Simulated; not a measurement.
# Rb2PtCl6, PBE: a self-consistent calculation at fixed positions

Program: an electronic-structure code (development build), plane waves with its own PAW datasets. The cell matches entry 1010398 of the Crystallography Open Database, at 0.990 times its volume per atom.

## Input

Lengths are in Å, energies in eV and positions fractional. Keys for the starting density, mixing and convergence are left out.

```yaml
crystal:
  lattice:
    - [0.0, 4.925131, 4.925131]
    - [4.925131, 0.0, 4.925131]
    - [4.925131, 4.925131, 0.0]
  atoms:
    - { symbol: Rb, position: [0.25, 0.25, 0.25] }
    - { symbol: Rb, position: [0.75, 0.75, 0.75] }
    - { symbol: Pt, position: [0.0, 0.0, 0.0] }
    - { symbol: Cl, position: [0.76, 0.24, 0.24] }
    - { symbol: Cl, position: [0.24, 0.76, 0.24] }
    - { symbol: Cl, position: [0.24, 0.76, 0.76] }
    - { symbol: Cl, position: [0.76, 0.24, 0.76] }
    - { symbol: Cl, position: [0.24, 0.24, 0.76] }
    - { symbol: Cl, position: [0.76, 0.76, 0.24] }
kpoints:
  mp_grid: { grid: [3, 3, 3], shift: [0.0, 0.0, 0.0] }
magnetization:
  spin_polarized: false
scf:
  occupations: { method: fermi_dirac, width: 0.0164 }
  lower_state_search: "off"
hamiltonian:
  pseudopotentials: { kind: paw }
  xc: pbe
basis:
  ecutwfc: 420
```

## Result

- Free energy: -25545.7720 eV per cell, -2838.4191 eV per atom (its zero depends on the PAW datasets)
- Energy extrapolated to zero smearing: -25545.7720 eV per cell
- Valence electrons: 78
- k-points at the start of the run: 4
- Spin: not polarised

Electrons near each atom are the smooth valence density's integral over a sphere (radii in Å: Rb 1.40, Pt 1.40, Cl 1.28). The spheres may overlap, only waves up to 11 Å⁻¹ are summed, and the values aren't ionic charges.

| Atom | Electrons |
|---|---|
| Rb 1 | 7.45 |
| Rb 2 | 7.45 |
| Pt 3 | 17.04 |
| Cl 4 | 6.21 |
| Cl 5 | 6.21 |
| Cl 6 | 6.21 |
| Cl 7 | 6.21 |
| Cl 8 | 6.21 |
| Cl 9 | 6.21 |

Long-wave Fourier components of the smooth valence density, as its integral over the cell times exp(-iG·r), in electrons:

| h k l | d, Å | Re | Im |
|---|---|---|---|
| 0 0 1 | 5.687 | 17.5 | 0.00 |
| 0 1 0 | 5.687 | 17.5 | 0.00 |
| 1 0 0 | 5.687 | 17.5 | 0.00 |
| 1 1 1 | 5.687 | 17.5 | 0.00 |
| 0 1 1 | 4.925 | 12.5 | 0.00 |
| 1 0 1 | 4.925 | 12.5 | 0.00 |
| 1 1 0 | 4.925 | 12.5 | 0.00 |
| 0 1 -1 | 3.483 | 13.5 | 0.00 |
| 1 0 -1 | 3.483 | 13.5 | 0.00 |
| 1 1 2 | 3.483 | 13.5 | 0.00 |
| 1 2 1 | 3.483 | 13.5 | 0.00 |
| 1 -1 0 | 3.483 | 13.5 | 0.00 |
| 2 1 1 | 3.483 | 13.5 | 0.00 |
| 0 1 2 | 2.970 | 10.2 | 0.00 |

This state isn't known to be the ground state.
